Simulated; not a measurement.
# SrAsCu4, PBE with spin-orbit coupling: a self-consistent calculation at fixed positions

Program: an electronic-structure code (development build), plane waves with its own PAW datasets. The cell is a crystal's, with a point defect. It was generated, and needn't be a real material.

## Input

Lengths are in Å, energies in eV and positions fractional. Keys for the starting density, mixing and convergence are left out.

```yaml
crystal:
  lattice:
    - [2.040572, 3.533834, 0.004461]
    - [-2.027712, 3.526409, 0.012844]
    - [-0.019878, -2.334831, 7.532669]
  atoms:
    - { symbol: Sr, position: [0.984709, 0.933073, 0.979583] }
    - { symbol: As, position: [0.687076, 0.781831, 0.271041] }
    - { symbol: Cu, position: [0.188696, 0.200379, 0.443249], spin: 1, spin_axis: [-0.00252, -0.29606, 0.95516] }
    - { symbol: Cu, position: [0.904495, 0.791002, 0.567868], spin: -1, spin_axis: [-0.00252, -0.29606, 0.95516] }
    - { symbol: Cu, position: [0.433708, 0.441315, 0.316663], spin: 1, spin_axis: [-0.00252, -0.29606, 0.95516] }
    - { symbol: Cu, position: [0.629003, 0.468902, 0.667699], spin: -1, spin_axis: [-0.00252, -0.29606, 0.95516] }
kpoints:
  mp_grid: { grid: [5, 5, 3], shift: [0.0, 0.5, 0.0] }
magnetization:
  noncollinear: true
  spin_orbit: true
scf:
  occupations: { method: cold, width: 0.1138 }
hamiltonian:
  pseudopotentials: { kind: paw_fr }
  xc: pbe
basis:
  ecutwfc: 420
```

## Result

- Free energy: -34902.8012 eV per cell, -5817.1335 eV per atom (its zero depends on the PAW datasets)
- Energy extrapolated to zero smearing: -34902.8003 eV per cell
- Valence electrons: 101
- k-points at the start of the run: 75
- Spin: spinor wavefunctions, with every site's spin moment under 0.01 μB

Electrons near each atom are the smooth valence density's integral over a sphere (radii in Å: Sr 1.40, As 1.40, Cu 1.40). The spheres may overlap, only waves up to 11 Å⁻¹ are summed, and the values aren't ionic charges.

| Atom | Electrons |
|---|---|
| Sr 1 | 8.05 |
| As 2 | 14.55 |
| Cu 3 | 18.93 |
| Cu 4 | 18.90 |
| Cu 5 | 19.03 |
| Cu 6 | 18.46 |

Long-wave Fourier components of the smooth valence density, as its integral over the cell times exp(-iG·r), in electrons:

| h k l | d, Å | Re | Im |
|---|---|---|---|
| 0 0 1 | 7.538 | -43.2 | -12.3 |
| 0 0 2 | 3.769 | -1.93 | 0.85 |
| 1 0 0 | 3.488 | -5.08 | 10.0 |
| 1 1 -1 | 3.485 | 5.47 | -15.4 |
| 0 1 0 | 3.481 | -13.8 | 4.66 |
| 1 1 0 | 3.374 | 0.37 | 7.06 |
| 1 0 -1 | 3.371 | 13.7 | -9.96 |
| 0 1 -1 | 3.355 | 13.1 | 6.21 |
| 0 1 1 | 2.996 | 5.52 | 2.89 |
| 1 0 1 | 2.993 | -14.1 | 12.6 |
| 1 1 -2 | 2.988 | -12.7 | 11.1 |
| 1 1 1 | 2.789 | 15.0 | 11.1 |
| 1 0 -2 | 2.785 | 7.72 | -7.73 |
| 0 1 -2 | 2.769 | 5.70 | -7.39 |

This state isn't known to be the ground state.
